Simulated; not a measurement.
# Li2B2H8, PBE: a self-consistent calculation at fixed positions

Program: an electronic-structure code (development build), plane waves with its own PAW datasets. The cell is strained, with displaced atoms. It was generated, and needn't be a real material.

## Input

Lengths are in Å, energies in eV and positions fractional. Keys for the starting density, mixing and convergence are left out.

```yaml
crystal:
  lattice:
    - [2.22466, 3.720794, 0.102243]
    - [-2.197044, 3.704849, 0.121552]
    - [-0.031431, 0.21033, 6.930862]
  atoms:
    - { symbol: Li, position: [0.330862, 0.332012, 0.006681] }
    - { symbol: Li, position: [0.668413, 0.663778, 0.496114] }
    - { symbol: B, position: [0.332291, 0.33778, 0.572231] }
    - { symbol: B, position: [0.664529, 0.668094, 0.0713] }
    - { symbol: H, position: [0.327507, 0.334371, 0.414607] }
    - { symbol: H, position: [0.667973, 0.672916, 0.914518] }
    - { symbol: H, position: [0.208069, 0.203322, 0.619969] }
    - { symbol: H, position: [0.793763, 0.396516, 0.125438] }
    - { symbol: H, position: [0.601355, 0.197874, 0.622378] }
    - { symbol: H, position: [0.806685, 0.787213, 0.126081] }
    - { symbol: H, position: [0.202066, 0.597916, 0.62379] }
    - { symbol: H, position: [0.407668, 0.804057, 0.127315] }
kpoints:
  mp_grid: { grid: [5, 5, 3], shift: [0.5, 0.5, 0.0] }
magnetization:
  spin_polarized: false
scf:
  occupations: { method: fermi_dirac }
  lower_state_search: "off"
hamiltonian:
  pseudopotentials: { kind: paw }
  xc: pbe
basis:
  ecutwfc: 420
```

## Result

- Free energy: -848.6290 eV per cell, -70.7191 eV per atom (its zero depends on the PAW datasets)
- Energy extrapolated to zero smearing: -848.6290 eV per cell
- Valence electrons: 20
- k-points at the start of the run: 38
- Spin: not polarised

Electrons near each atom are the smooth valence density's integral over a sphere (radii in Å: Li 1.40, B 1.15, H 0.66). The spheres may overlap, only waves up to 11 Å⁻¹ are summed, and the values aren't ionic charges.

| Atom | Electrons |
|---|---|
| Li 1 | 2.32 |
| Li 2 | 2.31 |
| B 3 | 4.38 |
| B 4 | 4.34 |
| H 5 | 0.87 |
| H 6 | 0.87 |
| H 7 | 0.96 |
| H 8 | 0.88 |
| H 9 | 0.87 |
| H 10 | 0.89 |
| H 11 | 0.89 |
| H 12 | 0.91 |

Long-wave Fourier components of the smooth valence density, as its integral over the cell times exp(-iG·r), in electrons:

| h k l | d, Å | Re | Im |
|---|---|---|---|
| 0 0 1 | 6.921 | -0.05 | -0.20 |
| 1 0 0 | 3.811 | -5.14 | -0.02 |
| 0 1 0 | 3.785 | -5.19 | 0.00 |
| 1 1 0 | 3.708 | -5.12 | 0.02 |
| 0 0 2 | 3.461 | 6.91 | -6.35 |
| 0 1 1 | 3.376 | 2.17 | 2.29 |
| 1 0 1 | 3.371 | 2.06 | 2.29 |
| 1 1 1 | 3.354 | -2.19 | -2.17 |
| 1 0 -1 | 3.306 | -2.04 | 2.09 |
| 0 1 -1 | 3.268 | -1.86 | 2.04 |
| 1 1 -1 | 3.189 | 1.93 | -2.08 |
| 1 1 2 | 2.610 | -2.58 | 0.72 |
| 0 1 2 | 2.605 | -2.97 | 0.70 |
| 1 0 2 | 2.592 | -2.89 | 0.73 |

This state isn't known to be the ground state.
